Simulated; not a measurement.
# La2Se2F2, r2SCAN: a self-consistent calculation at fixed positions

Program: an electronic-structure code (development build), plane waves with its own PAW datasets. The cell is a known structure type with other elements put in, then strained and with its atoms displaced. It was generated, and needn't be a real material.

## Input

Lengths are in Å, energies in eV and positions fractional. Keys for the starting density, mixing and convergence are left out.

```yaml
crystal:
  lattice:
    - [4.196298, 0.006997, 0.000464]
    - [0.006997, 4.17809, -0.005452]
    - [0.000804, -0.009443, 7.27937]
  atoms:
    - { symbol: La, position: [0.26999, 0.240331, 0.232513] }
    - { symbol: La, position: [0.780503, 0.736405, 0.793666] }
    - { symbol: Se, position: [0.26288, 0.242181, 0.670063] }
    - { symbol: Se, position: [0.725476, 0.747905, 0.342964] }
    - { symbol: F, position: [0.73134, 0.253883, 0.000778] }
    - { symbol: F, position: [0.249028, 0.74062, 0.000961] }
kpoints:
  mp_grid: { grid: [4, 4, 3], shift: [0.0, 0.5, 0.5] }
magnetization:
  spin_polarized: false
scf:
  occupations: { method: fermi_dirac }
  lower_state_search: "off"
hamiltonian:
  pseudopotentials: { kind: paw }
  xc: r2scan
basis:
  ecutwfc: 500
```

## Result

- Free energy: -25119.1281 eV per cell, -4186.5213 eV per atom (its zero depends on the PAW datasets)
- Energy extrapolated to zero smearing: -25119.1281 eV per cell
- Valence electrons: 68
- k-points at the start of the run: 24
- Spin: not polarised

Electrons near each atom are the smooth valence density's integral over a sphere (radii in Å: La 1.40, Se 1.40, F 0.96). The spheres may overlap, only waves up to 11 Å⁻¹ are summed, and the values aren't ionic charges.

| Atom | Electrons |
|---|---|
| La 1 | 8.07 |
| La 2 | 8.07 |
| Se 3 | 15.20 |
| Se 4 | 15.21 |
| F 5 | 6.74 |
| F 6 | 6.74 |

Long-wave Fourier components of the smooth valence density, as the integral over the cell of the density times exp(-iG·r), in electrons:

| h k l | d, Å | Re | Im |
|---|---|---|---|
| 0 0 1 | 7.279 | 1.38 | 0.30 |
| 1 0 0 | 4.196 | -3.37 | -0.23 |
| 0 1 0 | 4.178 | -0.20 | -0.01 |
| 0 0 2 | 3.640 | -9.08 | 2.40 |
| 1 0 1 | 3.636 | 11.8 | 2.34 |
| 1 0 -1 | 3.635 | -9.73 | -2.35 |
| 0 1 -1 | 3.628 | -11.6 | 0.06 |
| 0 1 1 | 3.619 | 10.0 | -0.11 |
| 1 1 0 | 2.966 | -18.4 | 0.06 |
| 1 -1 0 | 2.956 | 18.1 | -2.13 |
| 1 0 2 | 2.750 | -20.1 | 1.59 |
| 1 0 -2 | 2.749 | 20.9 | 2.25 |
| 1 1 -1 | 2.748 | 21.6 | 2.24 |
| 0 1 -2 | 2.748 | 20.0 | 2.62 |

This state isn't known to be the ground state.
